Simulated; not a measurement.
# Se8Hg2In4, a composed functional: a self-consistent calculation at fixed positions

Program: an electronic-structure code (development build), plane waves with its own PAW datasets. The cell is strained, with displaced atoms. It was generated, and needn't be a real material.

## Input

Lengths are in Å, energies in eV and positions fractional. Keys for the starting density, mixing and convergence are left out.

```yaml
crystal:
  lattice:
    - [-2.740189, 2.939735, 5.712763]
    - [5.721007, -0.065293, 0.149435]
    - [2.609603, 8.435306, -5.589027]
  atoms:
    - { symbol: Se, position: [0.328006, 0.417583, 0.038608] }
    - { symbol: Se, position: [0.878684, 0.43075, 0.528187] }
    - { symbol: Se, position: [0.139808, 0.137183, 0.454619] }
    - { symbol: Se, position: [0.629474, 0.087872, 0.913742] }
    - { symbol: Se, position: [0.066337, 0.850118, 0.793746] }
    - { symbol: Se, position: [0.547747, 0.840863, 0.30336] }
    - { symbol: Se, position: [0.421692, 0.679031, 0.67153] }
    - { symbol: Se, position: [0.979049, 0.736545, 0.200519] }
    - { symbol: Hg, position: [0.989401, 0.987912, 0.026068] }
    - { symbol: Hg, position: [0.516388, 0.040625, 0.487727] }
    - { symbol: In, position: [0.121419, 0.263671, 0.628177] }
    - { symbol: In, position: [0.601943, 0.182759, 0.160868] }
    - { symbol: In, position: [0.206789, 0.477724, 0.243075] }
    - { symbol: In, position: [0.752404, 0.519544, 0.753906] }
kpoints:
  mp_grid: { grid: [3, 4, 2], shift: [0.5, 0.0, 0.0] }
magnetization:
  spin_polarized: false
scf:
  occupations: { method: fermi_dirac }
  lower_state_search: "off"
hamiltonian:
  pseudopotentials: { kind: paw }
  xc: { exchange: r2scan, correlation: pbesol }
basis:
  ecutwfc: 500
```

## Result

- Free energy: -94039.7248 eV per cell, -6717.1232 eV per atom (its zero depends on the PAW datasets)
- Energy extrapolated to zero smearing: -94039.7244 eV per cell
- Valence electrons: 220
- k-points at the start of the run: 14
- Spin: not polarised

Electrons near each atom are the smooth valence density's integral over a sphere (radii in Å: Se 1.40, Hg 1.40, In 1.40). The spheres may overlap, only waves up to 11 Å⁻¹ are summed, and the values aren't ionic charges.

| Atom | Electrons |
|---|---|
| Se 1 | 15.04 |
| Se 2 | 15.27 |
| Se 3 | 15.42 |
| Se 4 | 14.99 |
| Se 5 | 15.24 |
| Se 6 | 15.51 |
| Se 7 | 15.17 |
| Se 8 | 15.77 |
| Hg 9 | 18.99 |
| Hg 10 | 18.65 |
| In 11 | 12.09 |
| In 12 | 11.63 |
| In 13 | 11.53 |
| In 14 | 11.48 |

Long-wave Fourier components of the smooth valence density, as the integral over the cell of the density times exp(-iG·r), in electrons:

| h k l | d, Å | Re | Im |
|---|---|---|---|
| 0 0 1 | 10.102 | -6.64 | -4.20 |
| 1 0 0 | 6.425 | 6.34 | -7.62 |
| 1 0 -1 | 5.750 | 14.7 | 0.65 |
| 0 1 0 | 5.229 | 20.4 | -4.04 |
| 1 0 1 | 5.143 | 2.71 | 10.9 |
| 0 0 2 | 5.051 | 8.65 | -18.0 |
| 1 -1 -1 | 5.012 | 14.4 | -12.1 |
| 0 1 1 | 5.000 | 5.96 | 0.70 |
| 1 -1 0 | 4.990 | -4.27 | 6.30 |
| 0 1 -1 | 4.354 | 7.19 | 14.5 |
| 1 0 -2 | 4.231 | 13.0 | 8.54 |
| 1 -1 -2 | 4.115 | 0.68 | 18.3 |
| 1 -1 1 | 4.079 | 33.4 | -6.91 |
| 0 1 2 | 3.983 | 23.9 | -22.4 |

This state isn't known to be the ground state.
